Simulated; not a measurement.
# Cu4Sn5La2, RPBE: a self-consistent calculation at fixed positions

Program: an electronic-structure code (development build), plane waves with its own PAW datasets. The cell is a slab in vacuum. It was generated, and needn't be a real material.

## Input

Lengths are in Å, energies in eV and positions fractional. Keys for the starting density, mixing and convergence are left out.

```yaml
crystal:
  lattice:
    - [12.887335, 0.0, 0.0]
    - [0.791645, 4.364352, 0.0]
    - [0.0, 0.0, 20.84029161]
  atoms:
    - { symbol: Cu, position: [0.171393, 0.407097, 0.58563039] }
    - { symbol: Sn, position: [0.757272, 0.0948, 0.52997937] }
    - { symbol: Cu, position: [0.935667, 0.54262, 0.40786378] }
    - { symbol: La, position: [0.638661, 0.677028, 0.4307096] }
    - { symbol: La, position: [0.034491, 0.978065, 0.50205946] }
    - { symbol: Sn, position: [0.439855, 0.243901, 0.45846496] }
    - { symbol: Sn, position: [0.464982, 0.790402, 0.56815955] }
    - { symbol: Sn, position: [0.227903, 0.379096, 0.48600858] }
    - { symbol: Sn, position: [0.262033, 0.842062, 0.59213623] }
    - { symbol: Cu, position: [0.813213, 0.102181, 0.41828531] }
    - { symbol: Cu, position: [0.838134, 0.558731, 0.51658878] }
kpoints:
  mp_grid: { grid: [2, 4, 1], shift: [0.5, 0.5, 0.0] }
magnetization:
  spin_polarized: false
scf:
  occupations: { method: fermi_dirac }
  lower_state_search: "off"
hamiltonian:
  pseudopotentials: { kind: paw }
  xc: rpbe
efield:
  axis: 3
  dipole_correction: true
basis:
  ecutwfc: 420
```

## Result

- Free energy: -69200.8676 eV per cell, -6290.9880 eV per atom (its zero depends on the PAW datasets)
- Energy extrapolated to zero smearing: -69200.7200 eV per cell
- Valence electrons: 168
- k-points at the start of the run: 4
- Spin: not polarised

Electrons near each atom are the smooth valence density's integral over a sphere (radii in Å: Cu 1.40, Sn 1.40, La 1.40). The spheres may overlap, only waves up to 11 Å⁻¹ are summed, and the values aren't ionic charges.

| Atom | Electrons |
|---|---|
| Cu 1 | 18.81 |
| Sn 2 | 12.40 |
| Cu 3 | 18.20 |
| La 4 | 8.18 |
| La 5 | 8.16 |
| Sn 6 | 12.23 |
| Sn 7 | 12.19 |
| Sn 8 | 12.45 |
| Sn 9 | 12.41 |
| Cu 10 | 18.42 |
| Cu 11 | 18.57 |

Long-wave Fourier components of the smooth valence density, as its integral over the cell times exp(-iG·r), in electrons:

| h k l | d, Å | Re | Im |
|---|---|---|---|
| 0 0 1 | 20.840 | -152 | -1.21 |
| 1 0 0 | 12.680 | 22.3 | 8.40 |
| 1 0 1 | 10.833 | 6.30 | -16.3 |
| 1 0 -1 | 10.833 | -45.4 | -1.57 |
| 0 0 2 | 10.420 | 111 | 1.90 |
| 1 0 2 | 8.051 | -29.4 | 21.7 |
| 1 0 -2 | 8.051 | 54.0 | -1.36 |
| 0 0 3 | 6.947 | -57.9 | -1.61 |
| 2 0 0 | 6.340 | -27.7 | 28.0 |
| 1 0 3 | 6.092 | 38.3 | -21.7 |
| 1 0 -3 | 6.092 | -45.4 | -0.51 |
| 2 0 1 | 6.066 | 39.9 | -37.1 |
| 2 0 -1 | 6.066 | 11.0 | -14.7 |
| 2 0 2 | 5.416 | -43.5 | 38.8 |

This state isn't known to be the ground state.
